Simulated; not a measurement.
# Ru2O4, PBE: a self-consistent calculation at fixed positions

Program: an electronic-structure code (development build), plane waves with its own PAW datasets. The cell is a known structure type with other elements put in, at an estimated volume. It was generated, and needn't be a real material.

## Input

Lengths are in Å, energies in eV and positions fractional. Keys for the starting density, mixing and convergence are left out.

```yaml
crystal:
  lattice:
    - [4.440316, 0.0, 0.0]
    - [0.0, 4.440316, 0.0]
    - [0.0, 0.0, 3.113179]
  atoms:
    - { symbol: Ru, position: [0.0, 0.0, 0.0] }
    - { symbol: Ru, position: [0.5, 0.5, 0.5] }
    - { symbol: O, position: [0.3077, 0.3077, 0.0] }
    - { symbol: O, position: [0.1923, 0.8077, 0.5] }
    - { symbol: O, position: [0.6923, 0.6923, 0.0] }
    - { symbol: O, position: [0.8077, 0.1923, 0.5] }
kpoints:
  mp_grid: { grid: [4, 4, 6], shift: [0.5, 0.5, 0.5] }
magnetization:
  spin_polarized: false
scf:
  occupations: { method: fermi_dirac }
  lower_state_search: "off"
hamiltonian:
  pseudopotentials: { kind: paw }
  xc: pbe
basis:
  ecutwfc: 420
```

## Result

- Free energy: -14023.3525 eV per cell, -2337.2254 eV per atom (its zero depends on the PAW datasets)
- Energy extrapolated to zero smearing: -14023.2882 eV per cell
- Valence electrons: 56
- k-points at the start of the run: 9
- Spin: not polarised

Electrons near each atom are the smooth valence density's integral over a sphere (radii in Å: Ru 1.40, O 0.95). The spheres may overlap, only waves up to 11 Å⁻¹ are summed, and the values aren't ionic charges.

| Atom | Electrons |
|---|---|
| Ru 1 | 15.96 |
| Ru 2 | 15.96 |
| O 3 | 5.76 |
| O 4 | 5.76 |
| O 5 | 5.76 |
| O 6 | 5.76 |

Long-wave Fourier components of the smooth valence density, as its integral over the cell times exp(-iG·r), in electrons:

| h k l | d, Å | Re | Im |
|---|---|---|---|
| 1 1 0 | 3.140 | 22.0 | 0.00 |
| 1 -1 0 | 3.140 | 22.0 | 0.00 |
| 0 1 1 | 2.549 | 10.6 | 0.00 |
| 0 1 -1 | 2.549 | 10.6 | 0.00 |
| 1 0 1 | 2.549 | 10.6 | 0.00 |
| 1 0 -1 | 2.549 | 10.6 | 0.00 |
| 0 2 0 | 2.220 | 3.42 | 0.00 |
| 2 0 0 | 2.220 | 3.42 | 0.00 |
| 1 1 1 | 2.211 | -11.8 | 0.00 |
| 1 1 -1 | 2.211 | -11.8 | 0.00 |
| 1 -1 1 | 2.211 | 11.8 | 0.00 |
| 1 -1 -1 | 2.211 | 11.8 | 0.00 |
| 1 2 0 | 1.986 | 7.46 | 0.00 |
| 1 -2 0 | 1.986 | -7.46 | 0.00 |

This state isn't known to be the ground state.
